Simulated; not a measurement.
# H5Cs2SiBe2, PBE: a self-consistent calculation at fixed positions

Program: an electronic-structure code (development build), plane waves with its own PAW datasets. The cell is a crystal's, with a point defect. It was generated, and needn't be a real material.

## Input

Lengths are in Å, energies in eV and positions fractional. Keys for the starting density, mixing and convergence are left out.

```yaml
crystal:
  lattice:
    - [5.014745, -0.045691, 0.009222]
    - [-0.053212, 5.788038, -0.031887]
    - [-2.367845, -0.01839, 7.329942]
  atoms:
    - { symbol: H, position: [0.924641, 0.256375, 0.638037] }
    - { symbol: H, position: [0.118857, 0.759682, 0.372184] }
    - { symbol: Cs, position: [0.1579, 0.748486, 0.748966] }
    - { symbol: Cs, position: [0.790439, 0.228053, 0.226145] }
    - { symbol: Si, position: [0.672584, 0.465963, 0.828037] }
    - { symbol: H, position: [0.328959, 0.935772, 0.170527] }
    - { symbol: H, position: [0.303278, 0.529267, 0.1826] }
    - { symbol: H, position: [0.699274, 0.054923, 0.825872] }
    - { symbol: Be, position: [0.741844, 0.23901, 0.753281] }
    - { symbol: Be, position: [0.22588, 0.75007, 0.228085] }
kpoints:
  mp_grid: { grid: [4, 3, 3], shift: [0.5, 0.0, 0.5] }
magnetization:
  spin_polarized: false
scf:
  occupations: { method: fermi_dirac }
  lower_state_search: "off"
hamiltonian:
  pseudopotentials: { kind: paw }
  xc: pbe
basis:
  ecutwfc: 420
```

## Result

- Free energy: -12235.1242 eV per cell, -1223.5124 eV per atom (its zero depends on the PAW datasets)
- Energy extrapolated to zero smearing: -12235.0579 eV per cell
- Valence electrons: 31
- k-points at the start of the run: 18
- Spin: not polarised

Electrons near each atom are the smooth valence density's integral over a sphere (radii in Å: H 0.66, Cs 1.40, Si 1.40, Be 1.31). The spheres may overlap, only waves up to 11 Å⁻¹ are summed, and the values aren't ionic charges.

| Atom | Electrons |
|---|---|
| H 1 | 0.63 |
| H 2 | 0.71 |
| Cs 3 | 6.71 |
| Cs 4 | 6.70 |
| Si 5 | 3.42 |
| H 6 | 0.73 |
| H 7 | 0.69 |
| H 8 | 0.71 |
| Be 9 | 3.09 |
| Be 10 | 2.36 |

Long-wave Fourier components of the smooth valence density, as its integral over the cell times exp(-iG·r), in electrons:

| h k l | d, Å | Re | Im |
|---|---|---|---|
| 0 0 1 | 7.334 | 2.86 | 2.07 |
| 0 1 0 | 5.787 | -1.07 | -0.42 |
| 1 0 0 | 4.774 | 3.91 | 1.78 |
| 1 0 -1 | 4.714 | -4.11 | 0.60 |
| 0 1 -1 | 4.567 | 5.04 | 1.06 |
| 0 1 1 | 4.519 | -6.02 | -2.76 |
| 1 -1 0 | 3.721 | -11.1 | -1.42 |
| 1 -1 -1 | 3.679 | -4.34 | -0.66 |
| 0 0 2 | 3.667 | -12.7 | -0.73 |
| 1 1 0 | 3.646 | 11.9 | 1.31 |
| 1 1 -1 | 3.631 | 2.07 | -0.51 |
| 1 0 1 | 3.537 | -0.16 | 1.91 |
| 1 0 -2 | 3.465 | -0.89 | -0.32 |
| 0 1 -2 | 3.113 | 1.37 | 0.58 |

This state isn't known to be the ground state.
